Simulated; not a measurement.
# Br2V2F8, r2SCAN: a self-consistent calculation at fixed positions

Program: an electronic-structure code (development build), plane waves with its own PAW datasets. The cell is a known structure type with other elements put in, at an estimated volume. It was generated, and needn't be a real material.

## Input

Lengths are in Å, energies in eV and positions fractional. Keys for the starting density, mixing and convergence are left out.

```yaml
crystal:
  lattice:
    - [3.63356924, 3.63356924, 0.0]
    - [0.0, 3.63356924, 6.4115886]
    - [3.63356924, 0.0, 6.4115886]
  atoms:
    - { symbol: Br, position: [0.0, 0.0, 0.0], spin: 0.0 }
    - { symbol: Br, position: [0.5, 0.5, 0.5], spin: 0.0 }
    - { symbol: V, position: [0.25, 0.25, 0.25], spin: 2.0 }
    - { symbol: V, position: [0.75, 0.75, 0.75], spin: -2.0 }
    - { symbol: F, position: [0.0, 0.0, 0.5], spin: 0.0 }
    - { symbol: F, position: [0.5, 0.5, 0.0], spin: 0.0 }
    - { symbol: F, position: [0.0, 0.5, 0.0], spin: 0.0 }
    - { symbol: F, position: [0.5, 0.0, 0.5], spin: 0.0 }
    - { symbol: F, position: [0.3925, 0.1075, 0.1075], spin: 0.0 }
    - { symbol: F, position: [0.8925, 0.6075, 0.6075], spin: 0.0 }
    - { symbol: F, position: [0.1075, 0.3925, 0.3925], spin: 0.0 }
    - { symbol: F, position: [0.6075, 0.8925, 0.8925], spin: 0.0 }
kpoints:
  mp_grid: { grid: [4, 4, 4], shift: [0.0, 0.5, 0.5] }
magnetization:
  spin_polarized: true
scf:
  occupations: { method: fermi_dirac, width: 0.0314 }
hamiltonian:
  pseudopotentials: { kind: paw }
  xc: r2scan
basis:
  ecutwfc: 500
```

## Result

- Free energy: -17901.8487 eV per cell, -1491.8207 eV per atom (its zero depends on the PAW datasets)
- Energy extrapolated to zero smearing: -17901.8486 eV per cell
- Valence electrons: 96
- k-points at the start of the run: 32 (the crystal's symmetry wasn't imposed)
- Spin: collinear
- Total spin moment of the cell: about 2.0 μB

Electrons near each atom are the smooth valence density's integral over a sphere (radii in Å: Br 1.40, V 1.40, F 0.96). The spheres may overlap, only waves up to 11 Å⁻¹ are summed, and the values aren't ionic charges. The spin moments are the program's own, from other spheres that don't overlap.

| Atom | Electrons | Spin moment, μB |
|---|---|---|
| Br 1 | 5.73 | 0.81 |
| Br 2 | 5.73 | 0.81 |
| V 3 | 14.15 | 0.81 |
| V 4 | 14.15 | -0.83 |
| F 5 | 6.86 | 0.00 |
| F 6 | 6.86 | 0.00 |
| F 7 | 6.86 | 0.00 |
| F 8 | 6.86 | 0.00 |
| F 9 | 6.69 | -0.03 |
| F 10 | 6.69 | 0.08 |
| F 11 | 6.69 | -0.03 |
| F 12 | 6.69 | 0.08 |

Long-wave Fourier components of the smooth valence density, as its integral over the cell times exp(-iG·r), in electrons:

| h k l | d, Å | Re | Im |
|---|---|---|---|
| 0 1 1 | 6.412 | -31.7 | 0.00 |
| 1 0 1 | 3.634 | -34.2 | 0.00 |
| 1 1 0 | 3.634 | -34.2 | 0.00 |
| 0 2 2 | 3.206 | 24.9 | 0.00 |
| 1 2 1 | 3.161 | 18.0 | 0.00 |
| 1 0 -1 | 3.161 | 18.0 | 0.00 |
| 1 1 2 | 3.161 | 18.0 | 0.00 |
| 1 -1 0 | 3.161 | 18.0 | 0.00 |
| 2 1 1 | 2.569 | 18.4 | 0.00 |
| 0 1 -1 | 2.569 | 18.4 | 0.00 |
| 1 2 3 | 2.404 | 6.63 | 0.00 |
| 1 3 2 | 2.404 | 6.63 | 0.00 |
| 1 -2 -1 | 2.404 | 6.63 | 0.00 |
| 1 -1 -2 | 2.404 | 6.63 | 0.00 |

This state isn't known to be the ground state.
